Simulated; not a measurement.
# LaPb3, r2SCAN: a self-consistent calculation at fixed positions

Program: an electronic-structure code (development build), plane waves with its own PAW datasets. The cell is strained, with displaced atoms. It was generated, and needn't be a real material.

## Input

Lengths are in Å, energies in eV and positions fractional. Keys for the starting density, mixing and convergence are left out.

```yaml
crystal:
  lattice:
    - [4.999585, -0.0431, -0.041939]
    - [-0.0431, 4.939682, -0.015912]
    - [-0.041939, -0.015912, 4.924322]
  atoms:
    - { symbol: La, position: [0.966233, 0.033801, 0.008956] }
    - { symbol: Pb, position: [0.999239, 0.510221, 0.533237] }
    - { symbol: Pb, position: [0.457509, 0.952524, 0.515293] }
    - { symbol: Pb, position: [0.59378, 0.543055, 0.0246] }
kpoints:
  mp_grid: { grid: [4, 4, 4], shift: [0.0, 0.0, 0.5] }
magnetization:
  spin_polarized: false
scf:
  occupations: { method: fermi_dirac, width: 0.085 }
  lower_state_search: "off"
hamiltonian:
  pseudopotentials: { kind: paw }
  xc: r2scan
basis:
  ecutwfc: 500
```

## Result

- Free energy: -42028.7447 eV per cell, -10507.1862 eV per atom (its zero depends on the PAW datasets)
- Energy extrapolated to zero smearing: -42028.7124 eV per cell
- Valence electrons: 53
- k-points at the start of the run: 32
- Spin: not polarised

Electrons near each atom are the smooth valence density's integral over a sphere (radii in Å: La 1.40, Pb 1.40). The spheres may overlap, only waves up to 11 Å⁻¹ are summed, and the values aren't ionic charges.

| Atom | Electrons |
|---|---|
| La 1 | 8.23 |
| Pb 2 | 12.10 |
| Pb 3 | 12.06 |
| Pb 4 | 12.15 |

Long-wave Fourier components of the smooth valence density, as its integral over the cell times exp(-iG·r), in electrons:

| h k l | d, Å | Re | Im |
|---|---|---|---|
| 1 0 0 | 4.998 | -1.58 | 4.80 |
| 0 1 0 | 4.939 | -3.88 | 5.23 |
| 0 0 1 | 4.924 | -3.49 | 1.22 |
| 1 -1 0 | 3.544 | -4.58 | -0.97 |
| 1 0 -1 | 3.538 | -3.51 | 6.31 |
| 0 1 -1 | 3.499 | -3.16 | -1.85 |
| 1 1 0 | 3.483 | -5.39 | -10.6 |
| 1 0 1 | 3.478 | -1.50 | 9.89 |
| 0 1 1 | 3.475 | -3.28 | -1.78 |
| 1 -1 -1 | 2.886 | 24.4 | 2.97 |
| 1 -1 1 | 2.867 | 23.9 | -3.83 |
| 1 1 -1 | 2.866 | 21.7 | 1.04 |
| 1 1 1 | 2.822 | 20.2 | -4.82 |
| 2 0 0 | 2.499 | 16.0 | -1.29 |

This state isn't known to be the ground state.
